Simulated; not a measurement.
# KIn3Sn2S8, r2SCAN: a self-consistent calculation at fixed positions

Program: an electronic-structure code (development build), plane waves with its own PAW datasets. The cell is a known structure type with other elements put in, at an estimated volume. It was generated, and needn't be a real material.

## Input

Lengths are in Å, energies in eV and positions fractional. Keys for the starting density, mixing and convergence are left out.

```yaml
crystal:
  lattice:
    - [3.880908, 6.721929, 0.0]
    - [-3.880908, 6.721929, 0.0]
    - [0.0, 0.0, 6.250611]
  atoms:
    - { symbol: K, position: [0.0, 0.0, 0.5] }
    - { symbol: In, position: [0.5, 0.5, 0.0] }
    - { symbol: In, position: [0.0, 0.5, 0.0] }
    - { symbol: In, position: [0.5, 0.0, 0.0] }
    - { symbol: Sn, position: [0.66667, 0.66666, 0.5976] }
    - { symbol: Sn, position: [0.33333, 0.33334, 0.4024] }
    - { symbol: S, position: [0.66667, 0.66666, 0.2346] }
    - { symbol: S, position: [0.33333, 0.33334, 0.7654] }
    - { symbol: S, position: [0.82064, 0.35872, 0.7614] }
    - { symbol: S, position: [0.82064, 0.82064, 0.7614] }
    - { symbol: S, position: [0.35872, 0.82064, 0.7614] }
    - { symbol: S, position: [0.17936, 0.64128, 0.2386] }
    - { symbol: S, position: [0.64128, 0.17936, 0.2386] }
    - { symbol: S, position: [0.17936, 0.17936, 0.2386] }
kpoints:
  mp_grid: { grid: [3, 3, 3], shift: [0.0, 0.0, 0.5] }
magnetization:
  spin_polarized: false
scf:
  occupations: { method: fermi_dirac }
  lower_state_search: "off"
hamiltonian:
  pseudopotentials: { kind: paw }
  xc: r2scan
basis:
  ecutwfc: 500
```

## Result

- Free energy: -37708.4961 eV per cell, -2693.4640 eV per atom (its zero depends on the PAW datasets)
- Energy extrapolated to zero smearing: -37708.3759 eV per cell
- Valence electrons: 124
- k-points at the start of the run: 7
- Spin: not polarised

Electrons near each atom are the smooth valence density's integral over a sphere (radii in Å: K 1.40, In 1.40, Sn 1.40, S 1.32). The spheres may overlap, only waves up to 11 Å⁻¹ are summed, and the values aren't ionic charges.

| Atom | Electrons |
|---|---|
| K 1 | 7.94 |
| In 2 | 11.46 |
| In 3 | 11.46 |
| In 4 | 11.46 |
| Sn 5 | 12.70 |
| Sn 6 | 12.70 |
| S 7 | 5.51 |
| S 8 | 5.51 |
| S 9 | 5.47 |
| S 10 | 5.47 |
| S 11 | 5.47 |
| S 12 | 5.47 |
| S 13 | 5.47 |
| S 14 | 5.47 |

Long-wave Fourier components of the smooth valence density, as its integral over the cell times exp(-iG·r), in electrons:

| h k l | d, Å | Re | Im |
|---|---|---|---|
| 0 1 0 | 6.722 | -18.5 | 0.00 |
| 1 1 0 | 6.722 | -18.5 | 0.00 |
| 1 0 0 | 6.722 | -18.5 | 0.00 |
| 0 0 1 | 6.251 | 9.33 | 0.00 |
| 0 1 1 | 4.577 | -20.3 | 0.00 |
| 0 1 -1 | 4.577 | 3.73 | 0.00 |
| 1 0 1 | 4.577 | -20.3 | 0.00 |
| 1 0 -1 | 4.577 | 3.73 | 0.00 |
| 1 1 1 | 4.577 | 3.73 | 0.00 |
| 1 1 -1 | 4.577 | -20.3 | 0.00 |
| 1 2 0 | 3.881 | 16.8 | 0.00 |
| 1 -1 0 | 3.881 | 16.8 | 0.00 |
| 2 1 0 | 3.881 | 16.8 | 0.00 |
| 0 2 0 | 3.361 | 8.98 | 0.00 |

This state isn't known to be the ground state.
